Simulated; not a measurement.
# TbB2Ru3, PBE: a self-consistent calculation at fixed positions

Program: an electronic-structure code (development build), plane waves with its own PAW datasets. The cell is a known structure type with other elements put in, then strained and with its atoms displaced. It was generated, and needn't be a real material.

## Input

Lengths are in Å, energies in eV and positions fractional. Keys for the starting density, mixing and convergence are left out.

```yaml
crystal:
  lattice:
    - [2.727719, 4.926571, 0.037298]
    - [-2.912348, 5.033166, 0.003991]
    - [0.018339, 0.013125, 3.136665]
  atoms:
    - { symbol: Tb, position: [0.010322, 0.007055, 0.00688] }
    - { symbol: B, position: [0.313833, 0.357349, 0.028029] }
    - { symbol: B, position: [0.649035, 0.668618, 0.026667] }
    - { symbol: Ru, position: [0.486909, 0.49269, 0.559195] }
    - { symbol: Ru, position: [0.478759, 0.004744, 0.515436] }
    - { symbol: Ru, position: [0.007337, 0.502122, 0.505005] }
kpoints:
  mp_grid: { grid: [4, 4, 6], shift: [0.0, 0.0, 0.0] }
magnetization:
  spin_polarized: false
scf:
  occupations: { method: fermi_dirac }
  lower_state_search: "off"
hamiltonian:
  pseudopotentials: { kind: paw }
  xc: pbe
basis:
  ecutwfc: 420
```

## Result

- Free energy: -27888.3890 eV per cell, -4648.0648 eV per atom (its zero depends on the PAW datasets)
- Energy extrapolated to zero smearing: -27887.9568 eV per cell
- Valence electrons: 73
- k-points at the start of the run: 52
- Spin: not polarised

Electrons near each atom are the smooth valence density's integral over a sphere (radii in Å: Tb 1.40, B 1.15, Ru 1.40). The spheres may overlap, only waves up to 11 Å⁻¹ are summed, and the values aren't ionic charges.

| Atom | Electrons |
|---|---|
| Tb 1 | 16.86 |
| B 2 | 3.05 |
| B 3 | 2.78 |
| Ru 4 | 15.28 |
| Ru 5 | 15.16 |
| Ru 6 | 15.30 |

Long-wave Fourier components of the smooth valence density, as its integral over the cell times exp(-iG·r), in electrons:

| h k l | d, Å | Re | Im |
|---|---|---|---|
| 0 1 0 | 4.986 | -0.25 | -1.31 |
| 1 1 0 | 4.977 | 0.16 | -0.65 |
| 1 0 0 | 4.828 | 0.18 | -4.68 |
| 0 0 1 | 3.136 | -14.4 | 3.91 |
| 1 2 0 | 2.908 | 4.37 | -4.90 |
| 1 -1 0 | 2.818 | 4.30 | -0.56 |
| 2 1 0 | 2.814 | 4.03 | -0.37 |
| 1 1 1 | 2.664 | 18.2 | -0.06 |
| 0 1 -1 | 2.662 | 17.1 | 2.93 |
| 1 0 1 | 2.648 | 17.5 | -2.54 |
| 0 1 1 | 2.647 | 17.3 | -2.65 |
| 1 1 -1 | 2.643 | 18.8 | -3.53 |
| 1 0 -1 | 2.613 | 16.6 | 5.22 |
| 0 2 0 | 2.493 | 32.7 | -0.65 |

This state isn't known to be the ground state.
